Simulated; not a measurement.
# Zn2, r2SCAN0: a self-consistent calculation at fixed positions

Program: an electronic-structure code (development build), plane waves with its own PAW datasets. The cell matches entry 9008522 of the Crystallography Open Database, at 1.009 times its volume per atom.

## Input

Lengths are in Å, energies in eV and positions fractional. Keys for the starting density, mixing and convergence are left out.

```yaml
crystal:
  lattice:
    - [1.336208, 2.314376, 0.0]
    - [-1.336208, 2.314376, 0.0]
    - [0.0, 0.0, 4.960838]
  atoms:
    - { symbol: Zn, position: [0.33333, 0.33334, 0.25] }
    - { symbol: Zn, position: [0.66666, 0.66667, 0.75] }
kpoints:
  mp_grid: { grid: [5, 5, 2], shift: [0, 0, 0] }
magnetization:
  spin_polarized: false
scf:
  occupations: { method: fermi_dirac }
hamiltonian:
  pseudopotentials: { kind: paw }
  xc: r2scan0
basis:
  ecutwfc: 500
```

## Result

The hybrid ran on the mesh above. Its free energy and density were then corrected to a 8×8×4 mesh, by adding the change that an r2SCAN run showed between the two meshes.

- Free energy: -6648.2845 eV per cell, -3324.1423 eV per atom (its zero depends on the PAW datasets)
- Valence electrons: 24
- k-points at the start of the run: 10
- Spin: not polarised

Electrons near each atom are the smooth valence density's integral over a sphere (radii in Å: Zn 1.40). The spheres may overlap, only waves up to 11 Å⁻¹ are summed, and the values aren't ionic charges.

| Atom | Electrons |
|---|---|
| Zn 1 | 11.25 |
| Zn 2 | 11.25 |

Long-wave Fourier components of the smooth valence density, as its integral over the cell times exp(-iG·r), in electrons:

| h k l | d, Å | Re | Im |
|---|---|---|---|
| 0 0 2 | 2.480 | -15.1 | 0.00 |
| 0 1 0 | 2.314 | -7.15 | 0.00 |
| 1 0 0 | 2.314 | -7.15 | 0.00 |
| 1 1 0 | 2.314 | -7.15 | 0.00 |
| 0 1 1 | 2.097 | -11.5 | 0.00 |
| 0 1 -1 | 2.097 | 11.5 | 0.00 |
| 1 0 1 | 2.097 | -11.5 | 0.00 |
| 1 0 -1 | 2.097 | 11.5 | 0.00 |
| 1 1 1 | 2.097 | 11.5 | 0.00 |
| 1 1 -1 | 2.097 | -11.5 | 0.00 |
| 0 1 2 | 1.692 | 5.57 | 0.00 |
| 0 1 -2 | 1.692 | 5.57 | 0.00 |
| 1 0 2 | 1.692 | 5.57 | 0.00 |
| 1 0 -2 | 1.692 | 5.57 | 0.00 |

This state isn't known to be the ground state.
